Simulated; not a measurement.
# Gd4Cu4, r2SCAN: a self-consistent calculation at fixed positions

Program: an electronic-structure code (development build), plane waves with its own PAW datasets. The cell is strained, with displaced atoms. It was generated, and needn't be a real material.

## Input

Lengths are in Å, energies in eV and positions fractional. Keys for the starting density, mixing and convergence are left out.

```yaml
crystal:
  lattice:
    - [7.116136, -0.120374, -0.260423]
    - [-0.120374, 7.35785, -0.157449]
    - [-0.130211, -0.078724, 3.402243]
  atoms:
    - { symbol: Gd, position: [0.212311, 0.24463, 0.514536] }
    - { symbol: Gd, position: [0.253338, 0.755907, 0.485342] }
    - { symbol: Gd, position: [0.794552, 0.276228, 0.533386] }
    - { symbol: Gd, position: [0.730287, 0.74367, 0.511614] }
    - { symbol: Cu, position: [0.012082, 0.00799, 0.981495] }
    - { symbol: Cu, position: [0.007157, 0.501582, 0.013363] }
    - { symbol: Cu, position: [0.509606, 0.997829, 0.968536] }
    - { symbol: Cu, position: [0.501339, 0.509268, 0.959919] }
kpoints:
  mp_grid: { grid: [3, 3, 5], shift: [0.0, 0.0, 0.0] }
magnetization:
  spin_polarized: false
scf:
  occupations: { method: gaussian, width: 0.0208 }
  lower_state_search: standard
hamiltonian:
  pseudopotentials: { kind: paw }
  xc: r2scan
basis:
  ecutwfc: 500
```

## Result

- Free energy: -63878.0236 eV per cell, -7984.7530 eV per atom (its zero depends on the PAW datasets)
- Energy extrapolated to zero smearing: -63878.0231 eV per cell
- Valence electrons: 148
- k-points at the start of the run: 23
- Spin: not polarised

Electrons near each atom are the smooth valence density's integral over a sphere (radii in Å: Gd 1.40, Cu 1.40). The spheres may overlap, only waves up to 11 Å⁻¹ are summed, and the values aren't ionic charges.

| Atom | Electrons |
|---|---|
| Gd 1 | 15.91 |
| Gd 2 | 15.90 |
| Gd 3 | 15.93 |
| Gd 4 | 15.86 |
| Cu 5 | 18.48 |
| Cu 6 | 18.55 |
| Cu 7 | 18.34 |
| Cu 8 | 18.39 |

Long-wave Fourier components of the smooth valence density, as its integral over the cell times exp(-iG·r), in electrons:

| h k l | d, Å | Re | Im |
|---|---|---|---|
| 0 1 0 | 7.349 | -2.15 | 0.76 |
| 1 0 0 | 7.098 | 5.86 | -1.24 |
| 1 -1 0 | 5.199 | -0.22 | 7.96 |
| 1 1 0 | 5.016 | -0.84 | -14.9 |
| 0 2 0 | 3.674 | 15.0 | -0.23 |
| 2 0 0 | 3.549 | 18.0 | -7.48 |
| 0 0 1 | 3.393 | 14.7 | 10.6 |
| 1 -2 0 | 3.312 | -1.36 | -0.47 |
| 2 -1 0 | 3.241 | -1.93 | -1.27 |
| 1 2 0 | 3.216 | -6.56 | 0.43 |
| 1 0 -1 | 3.155 | -0.26 | 4.97 |
| 2 1 0 | 3.152 | 3.90 | -5.67 |
| 0 1 -1 | 3.136 | -1.71 | -1.68 |
| 0 1 1 | 3.027 | 4.68 | 1.88 |

This state isn't known to be the ground state.
